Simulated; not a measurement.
# KNi2Ca2, a composed functional: a self-consistent calculation at fixed positions

Program: an electronic-structure code (development build), plane waves with its own PAW datasets. The cell is a known structure type with other elements put in, then strained and with its atoms displaced. It was generated, and needn't be a real material.

## Input

Lengths are in Å, energies in eV and positions fractional. Keys for the starting density, mixing and convergence are left out.

```yaml
crystal:
  lattice:
    - [0.014031, 4.084654, 0.007802]
    - [4.091543, 0.014031, -0.000629]
    - [2.053838, 2.0363, -6.835514]
  atoms:
    - { symbol: K, position: [0.022541, 0.966749, 0.00204] }
    - { symbol: Ni, position: [0.714972, 0.208764, 0.509709], spin: 2.0 }
    - { symbol: Ni, position: [0.255573, 0.78991, 0.480809], spin: 2.0 }
    - { symbol: Ca, position: [0.298278, 0.352124, 0.304505] }
    - { symbol: Ca, position: [0.629185, 0.615793, 0.729748] }
kpoints:
  mp_grid: { grid: [3, 3, 2], shift: [0, 0, 0] }
magnetization:
  spin_polarized: true
scf:
  occupations: { method: fermi_dirac }
hamiltonian:
  pseudopotentials: { kind: paw }
  xc: { exchange: pbesol, correlation: pbesol, exx: { coeff: 0.236 } }
basis:
  ecutwfc: 420
```

## Result

The hybrid ran on the mesh above. Its free energy and density were then corrected to a 5×5×3 mesh, by adding the change that a PBEsol run showed between the two meshes.

- Free energy: -16746.6454 eV per cell, -3349.3291 eV per atom (its zero depends on the PAW datasets)
- Valence electrons: 65
- k-points at the start of the run: 10
- Spin: collinear
- Total spin moment of the cell: about 0.2 μB

Electrons near each atom are the smooth valence density's integral over a sphere (radii in Å: K 1.40, Ni 1.38, Ca 1.40). The spheres may overlap, only waves up to 11 Å⁻¹ are summed, and the values aren't ionic charges. The spin moments are the program's own, from other spheres that don't overlap.

| Atom | Electrons | Spin moment, μB |
|---|---|---|
| K 1 | 7.89 | 0.01 |
| Ni 2 | 17.65 | 0.00 |
| Ni 3 | 17.67 | 0.00 |
| Ca 4 | 8.88 | 0.02 |
| Ca 5 | 8.67 | 0.02 |

Long-wave Fourier components of the smooth valence density, as its integral over the cell times exp(-iG·r), in electrons:

| h k l | d, Å | Re | Im |
|---|---|---|---|
| 0 0 1 | 6.839 | -30.3 | -0.70 |
| 0 1 1 | 3.920 | -6.55 | 1.08 |
| 0 1 0 | 3.920 | 4.60 | 0.35 |
| 1 0 0 | 3.918 | -4.50 | -2.75 |
| 1 0 1 | 3.910 | -2.55 | -1.93 |
| 0 0 2 | 3.420 | 23.3 | 3.88 |
| 1 0 -1 | 3.048 | 21.2 | 3.28 |
| 0 1 2 | 3.046 | 17.5 | -0.15 |
| 0 1 -1 | 3.045 | 5.22 | 3.38 |
| 1 0 2 | 3.037 | 16.0 | -0.47 |
| 1 1 1 | 2.901 | -10.0 | -0.59 |
| 1 -1 0 | 2.881 | -11.4 | -2.67 |
| 1 1 0 | 2.673 | 25.4 | 1.65 |
| 1 1 2 | 2.668 | 27.6 | 3.89 |

This state isn't known to be the ground state.
